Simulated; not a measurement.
# S2TlIr2, PBE0: a self-consistent calculation at fixed positions

Program: an electronic-structure code (development build), plane waves with its own PAW datasets. The cell is a known structure type with other elements put in, then strained and with its atoms displaced. It was generated, and needn't be a real material.

## Input

Lengths are in Å, energies in eV and positions fractional. Keys for the starting density, mixing and convergence are left out.

```yaml
crystal:
  lattice:
    - [-0.112501, 3.795677, 0.010008]
    - [3.768333, -0.112501, -0.065639]
    - [1.941578, 1.824258, -6.952281]
  atoms:
    - { symbol: S, position: [0.288166, 0.365669, 0.311611] }
    - { symbol: S, position: [0.650924, 0.664103, 0.707913] }
    - { symbol: Tl, position: [0.992182, 0.955314, 0.99527] }
    - { symbol: Ir, position: [0.757091, 0.264376, 0.499947] }
    - { symbol: Ir, position: [0.260186, 0.76236, 0.480988] }
kpoints:
  mp_grid: { grid: [3, 3, 2], shift: [0, 0, 0] }
magnetization:
  spin_polarized: false
scf:
  occupations: { method: fermi_dirac }
hamiltonian:
  pseudopotentials: { kind: paw }
  xc: pbe0
basis:
  ecutwfc: 420
```

## Result

The hybrid ran on the mesh above. Its free energy and density were then corrected to a 5×5×3 mesh, by adding the change that a PBE run showed between the two meshes.

- Free energy: -37117.6466 eV per cell, -7423.5293 eV per atom (its zero depends on the PAW datasets)
- Valence electrons: 59
- k-points at the start of the run: 10
- Spin: not polarised

Electrons near each atom are the smooth valence density's integral over a sphere (radii in Å: S 1.32, Tl 1.40, Ir 1.40). The spheres may overlap, only waves up to 11 Å⁻¹ are summed, and the values aren't ionic charges.

| Atom | Electrons |
|---|---|
| S 1 | 6.09 |
| S 2 | 5.55 |
| Tl 3 | 11.13 |
| Ir 4 | 16.55 |
| Ir 5 | 16.49 |

Long-wave Fourier components of the smooth valence density, as its integral over the cell times exp(-iG·r), in electrons:

| h k l | d, Å | Re | Im |
|---|---|---|---|
| 0 0 1 | 6.921 | -22.3 | -1.31 |
| 0 1 1 | 3.661 | 5.55 | 3.02 |
| 1 0 0 | 3.659 | 5.26 | -0.08 |
| 1 0 1 | 3.653 | 2.13 | -0.02 |
| 0 1 0 | 3.600 | 3.76 | 2.67 |
| 0 0 2 | 3.461 | 25.0 | 3.84 |
| 0 1 2 | 2.965 | 8.54 | 1.19 |
| 1 0 -1 | 2.934 | 12.7 | 1.15 |
| 1 0 2 | 2.924 | 13.0 | 1.16 |
| 0 1 -1 | 2.869 | 9.78 | 1.65 |
| 1 -1 0 | 2.753 | -7.99 | -0.71 |
| 1 1 1 | 2.594 | -7.65 | 3.53 |
| 1 -1 -1 | 2.582 | 20.7 | -2.71 |
| 1 -1 1 | 2.534 | 21.6 | 0.21 |

This state isn't known to be the ground state.
